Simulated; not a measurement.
# Cs2O4H6, a composed functional: a self-consistent calculation at fixed positions

Program: an electronic-structure code (development build), plane waves with its own PAW datasets. The cell is strained, with displaced atoms. It was generated, and needn't be a real material.

## Input

Lengths are in Å, energies in eV and positions fractional. Keys for the starting density, mixing and convergence are left out.

```yaml
crystal:
  lattice:
    - [-3.9e-05, 4.398348, -0.000587]
    - [4.398676, -3.9e-05, 0.000644]
    - [2.198182, 2.200191, -7.763468]
  atoms:
    - { symbol: Cs, position: [0.866153, 0.126065, 0.753749] }
    - { symbol: Cs, position: [0.124868, 0.874871, 0.252255] }
    - { symbol: O, position: [0.705172, 0.459212, 0.090428] }
    - { symbol: O, position: [0.457683, 0.708949, 0.59027] }
    - { symbol: O, position: [0.294723, 0.537791, 0.912066] }
    - { symbol: O, position: [0.542379, 0.303981, 0.411834] }
    - { symbol: H, position: [0.626717, 0.368564, 0.250192] }
    - { symbol: H, position: [0.379705, 0.634479, 0.744283] }
    - { symbol: H, position: [0.498435, 0.502271, 0.001588] }
    - { symbol: H, position: [0.501007, 0.993196, 0.500442] }
    - { symbol: H, position: [0.997793, 0.502869, 0.997528] }
    - { symbol: H, position: [0.491808, 0.496779, 0.500716] }
kpoints:
  mp_grid: { grid: [4, 4, 3], shift: [0.0, 0.0, 0.5] }
magnetization:
  spin_polarized: false
scf:
  occupations: { method: fermi_dirac, width: 0.1205 }
  lower_state_search: "off"
hamiltonian:
  pseudopotentials: { kind: paw }
  xc: { exchange: { slater: 0.86, pbe: 0.14 }, correlation: pbe }
basis:
  ecutwfc: 420
```

## Result

- Free energy: -13244.0507 eV per cell, -1103.6709 eV per atom (its zero depends on the PAW datasets)
- Energy extrapolated to zero smearing: -13244.0507 eV per cell
- Valence electrons: 48
- k-points at the start of the run: 26
- Spin: not polarised

Electrons near each atom are the smooth valence density's integral over a sphere (radii in Å: Cs 1.40, O 0.95, H 0.66). The spheres may overlap, only waves up to 11 Å⁻¹ are summed, and the values aren't ionic charges.

| Atom | Electrons |
|---|---|
| Cs 1 | 6.66 |
| Cs 2 | 6.66 |
| O 3 | 5.71 |
| O 4 | 5.73 |
| O 5 | 5.69 |
| O 6 | 5.70 |
| H 7 | 0.74 |
| H 8 | 0.75 |
| H 9 | 0.66 |
| H 10 | 0.65 |
| H 11 | 0.66 |
| H 12 | 0.68 |

Long-wave Fourier components of the smooth valence density, as its integral over the cell times exp(-iG·r), in electrons:

| h k l | d, Å | Re | Im |
|---|---|---|---|
| 0 0 1 | 7.763 | 0.06 | -0.01 |
| 0 1 0 | 4.232 | -8.64 | 0.04 |
| 1 0 1 | 4.232 | 8.16 | -0.13 |
| 0 1 1 | 4.232 | -8.06 | -0.03 |
| 1 0 0 | 4.231 | -8.63 | 0.18 |
| 0 0 2 | 3.882 | 1.31 | 0.17 |
| 0 1 -1 | 3.352 | -4.73 | -0.47 |
| 1 0 2 | 3.352 | -4.48 | 0.04 |
| 0 1 2 | 3.351 | -4.48 | -0.12 |
| 1 0 -1 | 3.351 | 4.92 | 0.27 |
| 1 -1 0 | 3.110 | 0.38 | 0.03 |
| 1 1 1 | 3.110 | -0.41 | -0.02 |
| 1 -1 1 | 2.888 | -15.7 | -0.22 |
| 1 1 0 | 2.887 | 15.5 | -0.03 |

This state isn't known to be the ground state.
